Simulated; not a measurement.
# GeCu2Se4CdSi, PBE: a self-consistent calculation at fixed positions

Program: an electronic-structure code (development build), plane waves with its own PAW datasets. The cell is a crystal's, with a point defect. It was generated, and needn't be a real material.

## Input

Lengths are in Å, energies in eV and positions fractional. Keys for the starting density, mixing and convergence are left out.

```yaml
crystal:
  lattice:
    - [0.071972, 5.630725, 0.057864]
    - [5.67364, 0.071972, 0.179599]
    - [2.700128, 2.795715, -5.608303]
  atoms:
    - { symbol: Ge, position: [0.501789, 0.504342, 0.002774] }
    - { symbol: Cu, position: [0.251991, 0.744447, 0.493179] }
    - { symbol: Cu, position: [0.746337, 0.250877, 0.497785] }
    - { symbol: Se, position: [0.4022, 0.415189, 0.737975] }
    - { symbol: Se, position: [0.60072, 0.147745, 0.257273] }
    - { symbol: Se, position: [0.868203, 0.850032, 0.74426] }
    - { symbol: Se, position: [0.13499, 0.603652, 0.265316] }
    - { symbol: Cd, position: [0.002739, 0.001405, 0.995208] }
    - { symbol: Si, position: [0.481137, 0.999904, 0.950778] }
kpoints:
  mp_grid: { grid: [4, 4, 3], shift: [0.0, 0.5, 0.0] }
magnetization:
  spin_polarized: false
scf:
  occupations: { method: fermi_dirac }
  lower_state_search: "off"
hamiltonian:
  pseudopotentials: { kind: paw }
  xc: pbe
basis:
  ecutwfc: 420
```

## Result

- Free energy: -48309.3114 eV per cell, -5367.7013 eV per atom (its zero depends on the PAW datasets)
- Energy extrapolated to zero smearing: -48309.2551 eV per cell
- Valence electrons: 140
- k-points at the start of the run: 24
- Spin: not polarised

Electrons near each atom are the smooth valence density's integral over a sphere (radii in Å: Ge 1.40, Cu 1.40, Se 1.40, Cd 1.40, Si 1.40). The spheres may overlap, only waves up to 11 Å⁻¹ are summed, and the values aren't ionic charges.

| Atom | Electrons |
|---|---|
| Ge 1 | 13.29 |
| Cu 2 | 18.65 |
| Cu 3 | 18.61 |
| Se 4 | 15.28 |
| Se 5 | 15.18 |
| Se 6 | 15.26 |
| Se 7 | 15.25 |
| Cd 8 | 18.88 |
| Si 9 | 3.51 |

Long-wave Fourier components of the smooth valence density, as its integral over the cell times exp(-iG·r), in electrons:

| h k l | d, Å | Re | Im |
|---|---|---|---|
| 0 0 1 | 5.718 | -5.99 | 0.21 |
| 0 1 0 | 5.205 | 0.62 | 1.65 |
| 1 0 0 | 5.088 | -1.93 | -0.48 |
| 1 0 1 | 5.013 | -1.23 | 0.47 |
| 0 1 1 | 4.956 | 3.11 | 0.51 |
| 1 1 1 | 4.043 | -6.18 | -2.36 |
| 1 -1 0 | 3.945 | -6.94 | -1.51 |
| 1 1 0 | 3.394 | 55.4 | 45.1 |
| 1 -1 1 | 3.293 | 53.0 | 45.3 |
| 0 1 -1 | 3.256 | 12.3 | -0.10 |
| 1 1 2 | 3.215 | 50.7 | -43.2 |
| 1 -1 -1 | 3.203 | 53.6 | -45.6 |
| 1 0 -1 | 3.184 | 7.38 | 0.11 |
| 1 0 2 | 3.129 | 7.31 | 1.47 |

This state isn't known to be the ground state.
